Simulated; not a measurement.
# LiCoO2, PBEsol +U with spin-orbit coupling: a self-consistent calculation at fixed positions

Program: an electronic-structure code (development build), plane waves with its own PAW datasets. The cell is strained, with displaced atoms. It was generated, and needn't be a real material.

## Input

Lengths are in Å, energies in eV and positions fractional. Keys for the starting density, mixing and convergence are left out.

```yaml
crystal:
  lattice:
    - [1.35569, 2.352019, 0.001031]
    - [-1.356444, 2.352454, -0.000627]
    - [0.003009, -1.56777, 4.517597]
  atoms:
    - { symbol: Li, position: [0.977138, 0.012659, 0.993221] }
    - { symbol: Co, position: [0.500392, 0.501029, 0.496989], spin: 3, spin_axis: [0.00063, -0.32785, 0.94473] }
    - { symbol: O, position: [0.254057, 0.229083, 0.715533] }
    - { symbol: O, position: [0.757307, 0.777573, 0.280982] }
kpoints:
  mp_grid: { grid: [8, 8, 4], shift: [0.0, 0.0, 0.5] }
magnetization:
  noncollinear: true
  spin_orbit: true
scf:
  occupations: { method: fermi_dirac }
hamiltonian:
  pseudopotentials: { kind: paw_fr }
  xc: pbesol
  hubbard:
    projectors: all-electron-ortho-atomic
    sites: [{ species: Co, l: d, u_eff: 5.26 }]
basis:
  ecutwfc: 420
```

## Result

- Free energy: -6416.1291 eV per cell, -1604.0323 eV per atom (its zero depends on the PAW datasets)
- Energy extrapolated to zero smearing: -6416.1291 eV per cell
- Valence electrons: 32
- k-points at the start of the run: 256
- Spin: spinor wavefunctions, with every site's spin moment under 0.01 μB

Electrons near each atom are the smooth valence density's integral over a sphere (radii in Å: Li 1.40, Co 1.39, O 0.95). The spheres may overlap, only waves up to 11 Å⁻¹ are summed, and the values aren't ionic charges.

| Atom | Electrons |
|---|---|
| Li 1 | 3.96 |
| Co 2 | 18.89 |
| O 3 | 5.83 |
| O 4 | 5.83 |

Eigenvalues of the Hubbard occupation matrices (spin and orbital together):

- Co 2 3d: 0.35 0.35 0.36 0.36 0.99 0.99 0.99 0.99 0.99 0.99

Long-wave Fourier components of the smooth valence density, as its integral over the cell times exp(-iG·r), in electrons:

| h k l | d, Å | Re | Im |
|---|---|---|---|
| 0 0 1 | 4.518 | -14.4 | -0.20 |
| 1 1 -1 | 2.317 | -8.80 | 0.32 |
| 1 0 0 | 2.315 | -9.06 | 0.27 |
| 0 1 0 | 2.315 | -8.02 | -0.09 |
| 0 0 2 | 2.259 | 5.68 | 0.40 |
| 1 1 0 | 2.222 | 5.18 | 0.40 |
| 0 1 -1 | 2.221 | 5.08 | -0.24 |
| 1 0 -1 | 2.219 | 5.21 | 0.26 |
| 1 1 -2 | 1.932 | 16.3 | -0.90 |
| 1 0 1 | 1.932 | 16.3 | 0.28 |
| 0 1 1 | 1.930 | 16.1 | 0.01 |
| 1 1 1 | 1.777 | -5.41 | -0.02 |
| 0 1 -2 | 1.776 | -5.95 | 0.10 |
| 1 0 -2 | 1.774 | -5.24 | 0.32 |

This state isn't known to be the ground state.
